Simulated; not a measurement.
# Fe4C4O12, PBE +U: a self-consistent calculation at fixed positions

Program: an electronic-structure code (development build), plane waves with its own PAW datasets. The cell matches entry 9016476 of the Crystallography Open Database, at 1.018 times its volume per atom.

## Input

Lengths are in Å, energies in eV and positions fractional. Keys for the starting density, mixing and convergence are left out.

```yaml
crystal:
  lattice:
    - [2.2646409, -1.30748554, 8.87344857]
    - [-2.2646409, 1.3074956, 4.43672428]
    - [2.2646409, 3.92247675, 0.0]
  atoms:
    - { symbol: Fe, position: [0.0, 0.0, 0.0] }
    - { symbol: Fe, position: [0.5, 0.0, 0.5] }
    - { symbol: Fe, position: [0.0, 0.5, 0.5] }
    - { symbol: Fe, position: [0.5, 0.5, 0.0] }
    - { symbol: C, position: [0.25, 0.25, 0.0] }
    - { symbol: C, position: [0.75, 0.25, 0.5] }
    - { symbol: C, position: [0.25, 0.75, 0.5] }
    - { symbol: C, position: [0.75, 0.75, 0.0] }
    - { symbol: O, position: [0.3894, 0.9712, 0.1394] }
    - { symbol: O, position: [0.8894, 0.9712, 0.6394] }
    - { symbol: O, position: [0.1106, 0.5288, 0.1394] }
    - { symbol: O, position: [0.6106, 0.5288, 0.6394] }
    - { symbol: O, position: [0.25, 0.25, 0.7212] }
    - { symbol: O, position: [0.75, 0.25, 0.2212] }
    - { symbol: O, position: [0.1106, 0.0288, 0.3606] }
    - { symbol: O, position: [0.6106, 0.0288, 0.8606] }
    - { symbol: O, position: [0.3894, 0.4712, 0.3606] }
    - { symbol: O, position: [0.8894, 0.4712, 0.8606] }
    - { symbol: O, position: [0.25, 0.75, 0.7788] }
    - { symbol: O, position: [0.75, 0.75, 0.2788] }
kpoints:
  mp_grid: { grid: [3, 5, 4], shift: [0.5, 0.0, 0.5] }
magnetization:
  spin_polarized: true
scf:
  occupations: { method: fermi_dirac }
hamiltonian:
  pseudopotentials: { kind: paw }
  xc: pbe
  hubbard:
    projectors: all-electron-ortho-atomic
    sites: [{ species: Fe, l: d, u_eff: 3.32 }]
basis:
  ecutwfc: 420
```

## Result

- Free energy: -25721.3317 eV per cell, -1286.0666 eV per atom (its zero depends on the PAW datasets)
- Energy extrapolated to zero smearing: -25721.3317 eV per cell
- Valence electrons: 152
- k-points at the start of the run: 30 (the crystal's symmetry wasn't imposed)
- Spin: collinear
- Total spin moment of the cell: about 0.0 μB

Electrons near each atom are the smooth valence density's integral over a sphere (radii in Å: Fe 1.40, C 1.06, O 0.95). The spheres may overlap, only waves up to 11 Å⁻¹ are summed, and the values aren't ionic charges. The spin moments are the program's own, from other spheres that don't overlap.

| Atom | Electrons | Spin moment, μB |
|---|---|---|
| Fe 1 | 16.19 | -3.29 |
| Fe 2 | 16.19 | -3.29 |
| Fe 3 | 16.19 | 3.29 |
| Fe 4 | 16.19 | 3.29 |
| C 5 | 6.29 | 0.00 |
| C 6 | 6.29 | 0.00 |
| C 7 | 6.29 | 0.00 |
| C 8 | 6.29 | 0.00 |
| O 9 | 6.11 | 0.00 |
| O 10 | 6.11 | 0.00 |
| O 11 | 6.11 | 0.00 |
| O 12 | 6.11 | 0.00 |
| O 13 | 6.11 | 0.00 |
| O 14 | 6.11 | 0.00 |
| O 15 | 6.11 | 0.00 |
| O 16 | 6.11 | 0.00 |
| O 17 | 6.11 | 0.00 |
| O 18 | 6.11 | 0.00 |
| O 19 | 6.11 | 0.00 |
| O 20 | 6.11 | 0.00 |

Long-wave Fourier components of the smooth valence density, as its integral over the cell times exp(-iG·r), in electrons:

| h k l | d, Å | Re | Im |
|---|---|---|---|
| 1 0 -1 | 3.763 | 0.06 | 0.00 |
| 1 0 1 | 3.763 | -0.06 | 0.00 |
| 1 1 1 | 3.379 | 26.9 | 0.00 |
| 2 0 0 | 3.379 | 26.8 | 0.00 |
| 1 1 -1 | 3.379 | 26.9 | 0.00 |
| 3 1 1 | 2.538 | 57.8 | 0.00 |
| 2 2 0 | 2.538 | 57.9 | 0.00 |
| 3 1 -1 | 2.538 | 57.8 | 0.00 |
| 0 0 2 | 2.265 | 24.8 | 0.00 |
| 1 -1 -1 | 2.265 | 24.6 | 0.00 |
| 1 -1 1 | 2.265 | 24.6 | 0.00 |
| 4 2 0 | 2.218 | -9.82 | 0.00 |
| 3 2 1 | 2.203 | -0.39 | 0.00 |
| 3 2 -1 | 2.203 | 0.39 | 0.00 |

This state isn't known to be the ground state.
